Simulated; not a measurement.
# Tb2O2S, PBE: a self-consistent calculation at fixed positions

Program: an electronic-structure code (development build), plane waves with its own PAW datasets. The cell is a known structure type with other elements put in, at an estimated volume. It was generated, and needn't be a real material.

## Input

Lengths are in Å, energies in eV and positions fractional. Keys for the starting density, mixing and convergence are left out.

```yaml
crystal:
  lattice:
    - [3.786915, 0.0, 0.0]
    - [-1.893457, 3.279566, 0.0]
    - [0.0, 0.0, 6.551112]
  atoms:
    - { symbol: Tb, position: [0.33333, 0.66666, 0.2783] }
    - { symbol: Tb, position: [0.66666, 0.33333, 0.7217] }
    - { symbol: O, position: [0.33333, 0.66666, 0.642] }
    - { symbol: O, position: [0.66666, 0.33333, 0.358] }
    - { symbol: S, position: [0.0, 0.0, 0.0] }
kpoints:
  mp_grid: { grid: [6, 6, 3], shift: [0.0, 0.0, 0.0] }
magnetization:
  spin_polarized: false
scf:
  occupations: { method: fermi_dirac }
  lower_state_search: "off"
hamiltonian:
  pseudopotentials: { kind: paw }
  xc: pbe
basis:
  ecutwfc: 420
```

## Result

- Free energy: -21923.7201 eV per cell, -4384.7440 eV per atom (its zero depends on the PAW datasets)
- Energy extrapolated to zero smearing: -21923.0053 eV per cell
- Valence electrons: 56
- k-points at the start of the run: 17
- Spin: not polarised

Electrons near each atom are the smooth valence density's integral over a sphere (radii in Å: Tb 1.40, O 0.95, S 1.32). The spheres may overlap, only waves up to 11 Å⁻¹ are summed, and the values aren't ionic charges.

| Atom | Electrons |
|---|---|
| Tb 1 | 16.98 |
| Tb 2 | 16.98 |
| O 3 | 5.69 |
| O 4 | 5.69 |
| S 5 | 5.41 |

Long-wave Fourier components of the smooth valence density, as its integral over the cell times exp(-iG·r), in electrons:

| h k l | d, Å | Re | Im |
|---|---|---|---|
| 0 0 1 | 6.551 | -7.91 | 0.00 |
| 1 0 0 | 3.280 | -14.1 | 0.00 |
| 0 1 0 | 3.280 | -14.1 | 0.00 |
| 1 -1 0 | 3.280 | -14.1 | 0.00 |
| 0 0 2 | 3.276 | -22.2 | 0.00 |
| 0 1 1 | 2.933 | 20.9 | 0.00 |
| 0 1 -1 | 2.933 | -5.99 | 0.00 |
| 1 0 1 | 2.933 | -5.99 | 0.00 |
| 1 0 -1 | 2.933 | 20.9 | 0.00 |
| 1 -1 1 | 2.933 | 20.9 | 0.00 |
| 1 -1 -1 | 2.933 | -5.99 | 0.00 |
| 1 0 2 | 2.318 | 10.2 | 0.00 |
| 1 0 -2 | 2.318 | 11.4 | 0.00 |
| 0 1 2 | 2.318 | 11.4 | 0.00 |

This state isn't known to be the ground state.
